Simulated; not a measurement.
# Co6F12, PBE: a self-consistent calculation at fixed positions

Program: an electronic-structure code (development build), plane waves with its own PAW datasets. The cell is a slab in vacuum. It was generated, and needn't be a real material.

## Input

Lengths are in Å, energies in eV and positions fractional. Keys for the starting density, mixing and convergence are left out.

```yaml
crystal:
  lattice:
    - [4.664373, 0.0, 0.0]
    - [0.287546, 4.570135, 0.0]
    - [0.0, 0.0, 20.485048]
  atoms:
    - { symbol: Co, position: [0.00713, 0.973114, 0.11277] }
    - { symbol: Co, position: [0.001257, 0.920114, 0.255026] }
    - { symbol: Co, position: [0.984672, 0.872499, 0.407187] }
    - { symbol: Co, position: [0.548111, 0.458483, 0.03344] }
    - { symbol: Co, position: [0.451911, 0.45212, 0.187719] }
    - { symbol: Co, position: [0.509322, 0.401199, 0.327368] }
    - { symbol: F, position: [0.325042, 0.248315, 0.109274] }
    - { symbol: F, position: [0.280557, 0.238029, 0.254057] }
    - { symbol: F, position: [0.302292, 0.167615, 0.397522] }
    - { symbol: F, position: [0.22461, 0.788576, 0.032811] }
    - { symbol: F, position: [0.235234, 0.741392, 0.180673] }
    - { symbol: F, position: [0.164198, 0.695914, 0.329603] }
    - { symbol: F, position: [0.704042, 0.693445, 0.106028] }
    - { symbol: F, position: [0.671166, 0.574836, 0.253077] }
    - { symbol: F, position: [0.692269, 0.580592, 0.413721] }
    - { symbol: F, position: [0.805579, 0.199255, 0.040276] }
    - { symbol: F, position: [0.824152, 0.149829, 0.187968] }
    - { symbol: F, position: [0.778262, 0.091447, 0.338484] }
kpoints:
  mp_grid: { grid: [4, 4, 1], shift: [0.0, 0.5, 0.0] }
magnetization:
  spin_polarized: false
scf:
  occupations: { method: fermi_dirac }
  lower_state_search: "off"
hamiltonian:
  pseudopotentials: { kind: paw }
  xc: pbe
basis:
  ecutwfc: 420
```

## Result

- Free energy: -40444.0914 eV per cell, -2246.8940 eV per atom (its zero depends on the PAW datasets)
- Energy extrapolated to zero smearing: -40443.6960 eV per cell
- Valence electrons: 186
- k-points at the start of the run: 8
- Spin: not polarised

Electrons near each atom are the smooth valence density's integral over a sphere (radii in Å: Co 1.39, F 0.96). The spheres may overlap, only waves up to 11 Å⁻¹ are summed, and the values aren't ionic charges.

| Atom | Electrons |
|---|---|
| Co 1 | 16.81 |
| Co 2 | 16.76 |
| Co 3 | 16.43 |
| Co 4 | 17.17 |
| Co 5 | 18.13 |
| Co 6 | 16.92 |
| F 7 | 6.69 |
| F 8 | 6.73 |
| F 9 | 6.65 |
| F 10 | 6.65 |
| F 11 | 6.88 |
| F 12 | 6.72 |
| F 13 | 6.67 |
| F 14 | 6.76 |
| F 15 | 6.64 |
| F 16 | 6.81 |
| F 17 | 6.74 |
| F 18 | 6.73 |

Long-wave Fourier components of the smooth valence density, as the integral over the cell of the density times exp(-iG·r), in electrons:

| h k l | d, Å | Re | Im |
|---|---|---|---|
| 0 0 1 | 20.485 | 24.4 | -129 |
| 0 0 2 | 10.242 | -22.6 | -9.11 |
| 0 0 3 | 6.828 | 18.7 | -30.8 |
| 0 0 4 | 5.121 | -13.0 | -11.9 |
| 1 0 0 | 4.655 | -0.98 | 0.97 |
| 0 1 0 | 4.570 | -2.15 | 0.97 |
| 1 0 1 | 4.539 | -13.9 | -2.43 |
| 1 0 -1 | 4.539 | -8.23 | 0.66 |
| 0 1 1 | 4.460 | -8.11 | -7.23 |
| 0 1 -1 | 4.460 | -7.34 | -6.11 |
| 1 0 2 | 4.238 | -5.77 | 12.1 |
| 1 0 -2 | 4.238 | 2.72 | 5.05 |
| 0 1 2 | 4.173 | -4.34 | 4.35 |
| 0 1 -2 | 4.173 | 3.39 | 2.82 |

This state isn't known to be the ground state. Spin polarisation was switched off, and a magnetic state may lie much lower.
